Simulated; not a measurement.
# Mg2Cd5, r2SCAN: a self-consistent calculation at fixed positions

Program: an electronic-structure code (development build), plane waves with its own PAW datasets. The cell is a crystal's, with a point defect. It was generated, and needn't be a real material.

## Input

Lengths are in Å, energies in eV and positions fractional. Keys for the starting density, mixing and convergence are left out.

```yaml
crystal:
  lattice:
    - [6.127172, 0.012965, -0.040627]
    - [-3.052358, 5.457255, 0.207156]
    - [-0.03288, 0.174608, 5.129586]
  atoms:
    - { symbol: Mg, position: [0.289792, 0.644842, 0.235005] }
    - { symbol: Mg, position: [0.658635, 0.3713, 0.758623] }
    - { symbol: Cd, position: [0.204121, 0.826724, 0.766601] }
    - { symbol: Cd, position: [0.356981, 0.165333, 0.247195] }
    - { symbol: Cd, position: [0.203735, 0.325917, 0.755213] }
    - { symbol: Cd, position: [0.819504, 0.172622, 0.228665] }
    - { symbol: Cd, position: [0.631245, 0.81101, 0.754186] }
kpoints:
  mp_grid: { grid: [4, 4, 4], shift: [0.0, 0.0, 0.5] }
magnetization:
  spin_polarized: false
scf:
  occupations: { method: fermi_dirac }
  lower_state_search: "off"
hamiltonian:
  pseudopotentials: { kind: paw }
  xc: r2scan
basis:
  ecutwfc: 500
```

## Result

- Free energy: -45192.7763 eV per cell, -6456.1109 eV per atom (its zero depends on the PAW datasets)
- Energy extrapolated to zero smearing: -45192.7239 eV per cell
- Valence electrons: 120
- k-points at the start of the run: 32
- Spin: not polarised

Electrons near each atom are the smooth valence density's integral over a sphere (radii in Å: Mg 1.40, Cd 1.40). The spheres may overlap, only waves up to 11 Å⁻¹ are summed, and the values aren't ionic charges.

| Atom | Electrons |
|---|---|
| Mg 1 | 8.83 |
| Mg 2 | 8.85 |
| Cd 3 | 18.79 |
| Cd 4 | 18.75 |
| Cd 5 | 18.77 |
| Cd 6 | 18.71 |
| Cd 7 | 18.76 |

Long-wave Fourier components of the smooth valence density, as its integral over the cell times exp(-iG·r), in electrons:

| h k l | d, Å | Re | Im |
|---|---|---|---|
| 0 1 0 | 5.454 | 12.3 | -13.7 |
| 1 0 0 | 5.353 | -12.2 | -19.5 |
| 1 -1 0 | 5.331 | -4.08 | 11.7 |
| 0 0 1 | 5.120 | 6.69 | 17.2 |
| 0 1 1 | 3.867 | -28.5 | -10.3 |
| 1 -1 -1 | 3.778 | 0.19 | -12.1 |
| 1 0 1 | 3.741 | 6.49 | -1.31 |
| 1 0 -1 | 3.660 | -5.20 | 0.47 |
| 1 -1 1 | 3.613 | -4.70 | 14.1 |
| 0 1 -1 | 3.612 | 29.5 | 9.12 |
| 1 1 0 | 3.134 | 0.72 | -0.82 |
| 1 -2 0 | 3.120 | 0.82 | 7.03 |
| 2 -1 0 | 3.063 | -26.1 | 2.40 |
| 1 -2 -1 | 2.745 | 13.0 | 12.6 |

This state isn't known to be the ground state.
